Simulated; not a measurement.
# Ca, PBE: a self-consistent calculation at fixed positions

Program: an electronic-structure code (development build), plane waves with its own PAW datasets. The system is an isolated atom, molecule or cluster in a periodic box.

## Input

Lengths are in Å, energies in eV and positions fractional. Keys for the starting density, mixing and convergence are left out.

```yaml
crystal:
  lattice:
    - [11.349296, 0.0, 0.0]
    - [0.0, 11.424751, 0.0]
    - [0.0, 0.0, 9.593446]
  atoms:
    - { symbol: Ca, position: [0.874972, 0.63286, 0.267543] }
kpoints:
  mp_grid: { grid: [1, 1, 1], shift: [0.0, 0.0, 0.0] }
magnetization:
  spin_polarized: false
scf:
  occupations: { method: fermi_dirac }
  lower_state_search: "off"
hamiltonian:
  pseudopotentials: { kind: paw }
  xc: pbe
basis:
  ecutwfc: 420
```

## Result

- Free energy: -1814.9766 eV per cell, -1814.9766 eV per atom (its zero depends on the PAW datasets)
- Energy extrapolated to zero smearing: -1814.9762 eV per cell
- Valence electrons: 10
- k-points at the start of the run: 1
- Spin: not polarised

Electrons near each atom are the smooth valence density's integral over a sphere (radii in Å: Ca 1.40). The spheres may overlap, only waves up to 11 Å⁻¹ are summed, and the values aren't ionic charges.

| Atom | Electrons |
|---|---|
| Ca 1 | 8.20 |

Long-wave Fourier components of the smooth valence density, as its integral over the cell times exp(-iG·r), in electrons:

| h k l | d, Å | Re | Im |
|---|---|---|---|
| 0 1 0 | 11.425 | -6.27 | 6.92 |
| 1 0 0 | 11.349 | 6.60 | 6.60 |
| 0 0 1 | 9.593 | -1.00 | -9.02 |
| 1 1 0 | 8.052 | -8.76 | 0.43 |
| 1 -1 0 | 8.052 | 0.43 | -8.76 |
| 0 1 1 | 7.347 | 6.94 | 5.02 |
| 0 1 -1 | 7.347 | -5.68 | -6.41 |
| 1 0 1 | 7.327 | 5.35 | -6.68 |
| 1 0 -1 | 7.327 | -6.68 | 5.35 |
| 1 1 1 | 6.167 | 1.29 | 8.02 |
| 1 1 -1 | 6.167 | 0.49 | -8.11 |
| 1 -1 1 | 6.167 | -8.11 | 0.49 |
| 1 -1 -1 | 6.167 | 8.02 | 1.29 |
| 0 2 0 | 5.712 | -0.78 | -7.88 |

This state isn't known to be the ground state.
